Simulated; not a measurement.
# N4Be4Ca2C, r2SCAN: a self-consistent calculation at fixed positions

Program: an electronic-structure code (development build), plane waves with its own PAW datasets. The cell is a crystal's, with a point defect. It was generated, and needn't be a real material.

## Input

Lengths are in Å, energies in eV and positions fractional. Keys for the starting density, mixing and convergence are left out.

```yaml
crystal:
  lattice:
    - [-2.815475, 2.812882, 3.480908]
    - [2.823255, -2.812721, 3.487066]
    - [2.81913, 2.816377, -3.480777]
  atoms:
    - { symbol: "N", position: [0.355632, 0.847085, 0.158345] }
    - { symbol: "N", position: [0.838472, 0.660979, 0.521878] }
    - { symbol: "N", position: [0.680162, 0.173444, 0.865789] }
    - { symbol: "N", position: [0.160034, 0.331739, 0.521727] }
    - { symbol: Be, position: [0.862172, 0.387784, 0.243311] }
    - { symbol: Be, position: [0.40135, 0.123527, 0.502914] }
    - { symbol: Be, position: [0.134453, 0.644852, 0.770499] }
    - { symbol: Be, position: [0.631058, 0.904018, 0.516255] }
    - { symbol: Ca, position: [0.260602, 0.258612, 0.012322] }
    - { symbol: Ca, position: [0.762981, 0.745579, 0.970412] }
    - { symbol: C, position: [0.237956, 0.771825, 0.531486] }
kpoints:
  mp_grid: { grid: [4, 4, 5], shift: [0.0, 0.5, 0.5] }
magnetization:
  spin_polarized: false
scf:
  occupations: { method: fermi_dirac }
  lower_state_search: "off"
hamiltonian:
  pseudopotentials: { kind: paw }
  xc: r2scan
basis:
  ecutwfc: 500
```

## Result

- Free energy: -5812.5552 eV per cell, -528.4141 eV per atom (its zero depends on the PAW datasets)
- Energy extrapolated to zero smearing: -5812.5190 eV per cell
- Valence electrons: 52
- k-points at the start of the run: 40
- Spin: not polarised

Electrons near each atom are the smooth valence density's integral over a sphere (radii in Å: N 1.02, Be 1.31, Ca 1.40, C 1.06). The spheres may overlap, only waves up to 11 Å⁻¹ are summed, and the values aren't ionic charges.

| Atom | Electrons |
|---|---|
| N 1 | 5.09 |
| N 2 | 5.05 |
| N 3 | 5.11 |
| N 4 | 4.90 |
| Be 5 | 4.10 |
| Be 6 | 3.55 |
| Be 7 | 4.46 |
| Be 8 | 3.56 |
| Ca 9 | 8.52 |
| Ca 10 | 8.54 |
| C 11 | 3.48 |

Long-wave Fourier components of the smooth valence density, as its integral over the cell times exp(-iG·r), in electrons:

| h k l | d, Å | Re | Im |
|---|---|---|---|
| 0 1 0 | 4.390 | 0.10 | 2.75 |
| 1 0 -1 | 4.380 | -0.15 | 1.88 |
| 1 0 0 | 4.379 | 0.25 | -2.54 |
| 0 1 -1 | 4.379 | 2.54 | -2.52 |
| 0 0 1 | 3.988 | 5.86 | 2.16 |
| 1 -1 0 | 3.982 | 4.02 | -1.33 |
| 1 1 -1 | 3.484 | 3.43 | 1.67 |
| 1 -1 -1 | 2.821 | 5.33 | -0.81 |
| 1 -1 1 | 2.815 | 5.66 | 0.99 |
| 1 1 0 | 2.626 | -12.0 | 0.12 |
| 0 2 -1 | 2.624 | -12.2 | 1.75 |
| 1 1 -2 | 2.622 | -9.70 | 0.46 |
| 2 0 -1 | 2.620 | -12.1 | 3.98 |
| 0 1 1 | 2.374 | 5.29 | -2.54 |

This state isn't known to be the ground state.
